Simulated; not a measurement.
# Y4Ge4Al4, r2SCAN: a self-consistent calculation at fixed positions

Program: an electronic-structure code (development build), plane waves with its own PAW datasets. The cell is strained, with displaced atoms. It was generated, and needn't be a real material.

## Input

Lengths are in Å, energies in eV and positions fractional. Keys for the starting density, mixing and convergence are left out.

```yaml
crystal:
  lattice:
    - [5.945723, 5.193904, 0.02273]
    - [2.012403, -5.229397, 0.113133]
    - [-0.096681, 0.087427, -5.463603]
  atoms:
    - { symbol: "Y", position: [0.15624, 0.541562, 0.745584] }
    - { symbol: "Y", position: [0.658219, 0.034833, 0.757519] }
    - { symbol: "Y", position: [0.345545, 0.973001, 0.264858] }
    - { symbol: "Y", position: [0.841415, 0.477104, 0.252105] }
    - { symbol: Ge, position: [0.302608, 0.086814, 0.714299] }
    - { symbol: Ge, position: [0.814712, 0.577248, 0.749094] }
    - { symbol: Ge, position: [0.205205, 0.415163, 0.240089] }
    - { symbol: Ge, position: [0.699267, 0.907565, 0.237568] }
    - { symbol: Al, position: [0.993264, 0.011132, 0.004112] }
    - { symbol: Al, position: [0.492024, 0.492295, 0.980868] }
    - { symbol: Al, position: [0.003208, 0.985415, 0.487893] }
    - { symbol: Al, position: [0.510814, 0.499052, 0.521879] }
kpoints:
  mp_grid: { grid: [3, 4, 4], shift: [0.5, 0.5, 0.0] }
magnetization:
  spin_polarized: false
scf:
  occupations: { method: methfessel_paxton, width: 0.0464 }
  lower_state_search: "off"
hamiltonian:
  pseudopotentials: { kind: paw }
  xc: r2scan
basis:
  ecutwfc: 500
```

## Result

- Free energy: -34819.5437 eV per cell, -2901.6286 eV per atom (its zero depends on the PAW datasets)
- Energy extrapolated to zero smearing: -34819.5436 eV per cell
- Valence electrons: 112
- k-points at the start of the run: 24
- Spin: not polarised

Electrons near each atom are the smooth valence density's integral over a sphere (radii in Å: Y 1.40, Ge 1.40, Al 1.40). The spheres may overlap, only waves up to 11 Å⁻¹ are summed, and the values aren't ionic charges.

| Atom | Electrons |
|---|---|
| Y 1 | 8.98 |
| Y 2 | 8.97 |
| Y 3 | 9.05 |
| Y 4 | 8.99 |
| Ge 5 | 13.36 |
| Ge 6 | 13.33 |
| Ge 7 | 13.27 |
| Ge 8 | 13.29 |
| Al 9 | 2.25 |
| Al 10 | 2.28 |
| Al 11 | 2.26 |
| Al 12 | 2.28 |

Long-wave Fourier components of the smooth valence density, as its integral over the cell times exp(-iG·r), in electrons:

| h k l | d, Å | Re | Im |
|---|---|---|---|
| 1 0 0 | 7.413 | 0.36 | -0.21 |
| 0 0 1 | 5.459 | -1.84 | 0.05 |
| 0 1 0 | 5.258 | -0.64 | 0.35 |
| 1 -1 0 | 5.218 | -6.54 | -1.54 |
| 1 0 -1 | 4.441 | 0.79 | 2.44 |
| 1 0 1 | 4.352 | 0.74 | 4.45 |
| 0 1 -1 | 3.878 | -2.76 | 1.51 |
| 1 -1 1 | 3.832 | 23.9 | 1.91 |
| 1 1 0 | 3.726 | -39.0 | 0.95 |
| 1 -1 -1 | 3.715 | -23.2 | 7.82 |
| 2 0 0 | 3.707 | -40.0 | 2.37 |
| 0 1 1 | 3.703 | -1.16 | 0.38 |
| 2 -1 0 | 3.684 | -0.46 | -2.23 |
| 1 1 -1 | 3.142 | -4.43 | 2.26 |

This state isn't known to be the ground state.
